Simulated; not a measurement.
# Cs2S2, PBE: a self-consistent calculation at fixed positions

Program: an electronic-structure code (development build), plane waves with its own PAW datasets. The cell is strained, with displaced atoms. It was generated, and needn't be a real material.

## Input

Lengths are in Å, energies in eV and positions fractional. Keys for the starting density, mixing and convergence are left out.

```yaml
crystal:
  lattice:
    - [0.041104, 5.437409, 0.042425]
    - [5.418275, 0.041104, 0.154516]
    - [2.535092, 2.685827, -6.928235]
  atoms:
    - { symbol: Cs, position: [0.522588, 0.50167, 0.944105] }
    - { symbol: Cs, position: [0.280959, 0.85703, 0.446308] }
    - { symbol: S, position: [0.982344, 0.893241, 0.0125] }
    - { symbol: S, position: [0.691303, 0.203617, 0.492929] }
kpoints:
  mp_grid: { grid: [4, 4, 3], shift: [0.0, 0.5, 0.0] }
magnetization:
  spin_polarized: false
scf:
  occupations: { method: fermi_dirac }
  lower_state_search: "off"
hamiltonian:
  pseudopotentials: { kind: paw }
  xc: pbe
basis:
  ecutwfc: 420
```

## Result

- Free energy: -13146.5167 eV per cell, -3286.6292 eV per atom (its zero depends on the PAW datasets)
- Energy extrapolated to zero smearing: -13146.3507 eV per cell
- Valence electrons: 30
- k-points at the start of the run: 24
- Spin: not polarised

Electrons near each atom are the smooth valence density's integral over a sphere (radii in Å: Cs 1.40, S 1.32). The spheres may overlap, only waves up to 11 Å⁻¹ are summed, and the values aren't ionic charges.

| Atom | Electrons |
|---|---|
| Cs 1 | 6.67 |
| Cs 2 | 6.69 |
| S 3 | 4.96 |
| S 4 | 4.99 |

Long-wave Fourier components of the smooth valence density, as its integral over the cell times exp(-iG·r), in electrons:

| h k l | d, Å | Re | Im |
|---|---|---|---|
| 0 0 1 | 7.018 | -0.06 | -0.58 |
| 0 1 0 | 5.147 | 2.90 | 3.08 |
| 1 0 0 | 5.095 | -3.91 | 0.03 |
| 1 0 1 | 5.045 | 0.07 | 0.38 |
| 0 1 1 | 4.957 | -4.93 | -0.34 |
| 1 1 1 | 3.863 | 0.50 | 3.10 |
| 1 -1 0 | 3.808 | -0.11 | -4.83 |
| 0 1 -1 | 3.642 | -5.76 | 4.97 |
| 1 0 -1 | 3.572 | 2.88 | 2.86 |
| 1 0 2 | 3.521 | 0.31 | -2.85 |
| 0 0 2 | 3.509 | 12.8 | 4.82 |
| 1 1 0 | 3.459 | 11.2 | 0.78 |
| 0 1 2 | 3.445 | 0.95 | -0.01 |
| 1 -1 1 | 3.388 | 11.8 | 2.06 |

This state isn't known to be the ground state.
